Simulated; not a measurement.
# Ni2TbP2, r2SCAN +U: a self-consistent calculation at fixed positions

Program: an electronic-structure code (development build), plane waves with its own PAW datasets. The cell is strained, with displaced atoms. It was generated, and needn't be a real material.

## Input

Lengths are in Å, energies in eV and positions fractional. Keys for the starting density, mixing and convergence are left out.

```yaml
crystal:
  lattice:
    - [0.001326, 3.908098, 0.000286]
    - [3.912624, 0.001326, 0.001061]
    - [1.955692, 1.954366, -4.726874]
  atoms:
    - { symbol: Ni, position: [0.732771, 0.272547, 0.512957] }
    - { symbol: Ni, position: [0.276789, 0.747289, 0.511277] }
    - { symbol: Tb, position: [0.964061, 0.979357, 0.006957] }
    - { symbol: P, position: [0.349269, 0.398868, 0.243077] }
    - { symbol: P, position: [0.613181, 0.63999, 0.764201] }
kpoints:
  mp_grid: { grid: [5, 5, 4], shift: [0.0, 0.0, 0.0] }
magnetization:
  spin_polarized: true
scf:
  occupations: { method: fermi_dirac }
hamiltonian:
  pseudopotentials: { kind: paw }
  xc: r2scan
  hubbard:
    projectors: all-electron-ortho-atomic
    sites:
      - { species: Ni, l: d, u_eff: 1.85 }
      - { species: Tb, l: f, u_eff: 5.63 }
basis:
  ecutwfc: 500
```

## Result

- Free energy: -23169.0337 eV per cell, -4633.8067 eV per atom (its zero depends on the PAW datasets)
- Energy extrapolated to zero smearing: -23169.0029 eV per cell
- Valence electrons: 65
- k-points at the start of the run: 51
- Spin: collinear
- Total spin moment of the cell: about 6.0 μB

Electrons near each atom are the smooth valence density's integral over a sphere (radii in Å: Ni 1.38, Tb 1.40, P 1.39). The spheres may overlap, only waves up to 11 Å⁻¹ are summed, and the values aren't ionic charges. The spin moments are the program's own, from other spheres that don't overlap.

| Atom | Electrons | Spin moment, μB |
|---|---|---|
| Ni 1 | 18.15 | -0.03 |
| Ni 2 | 18.17 | -0.03 |
| Tb 3 | 16.78 | 6.06 |
| P 4 | 4.98 | -0.02 |
| P 5 | 5.08 | -0.02 |

Long-wave Fourier components of the smooth valence density, as the integral over the cell of the density times exp(-iG·r), in electrons:

| h k l | d, Å | Re | Im |
|---|---|---|---|
| 0 0 1 | 4.728 | -16.5 | 1.77 |
| 0 1 0 | 3.616 | 7.04 | 2.30 |
| 0 1 1 | 3.615 | 11.9 | 1.33 |
| 1 0 0 | 3.612 | 5.32 | 2.67 |
| 1 0 1 | 3.611 | 12.9 | 1.60 |
| 1 1 1 | 2.766 | -12.8 | 7.66 |
| 1 -1 0 | 2.764 | -12.2 | 0.92 |
| 0 1 -1 | 2.455 | 12.5 | 1.55 |
| 0 1 2 | 2.454 | 8.65 | 0.67 |
| 1 0 -1 | 2.454 | 14.1 | 2.90 |
| 1 0 2 | 2.453 | 7.52 | 1.97 |
| 1 1 0 | 2.388 | 32.6 | 1.00 |
| 1 1 2 | 2.387 | 32.6 | -3.41 |
| 1 -1 1 | 2.386 | 33.0 | -0.52 |

This state isn't known to be the ground state. An open f shell has many self-consistent states, and a run often ends in a higher one.
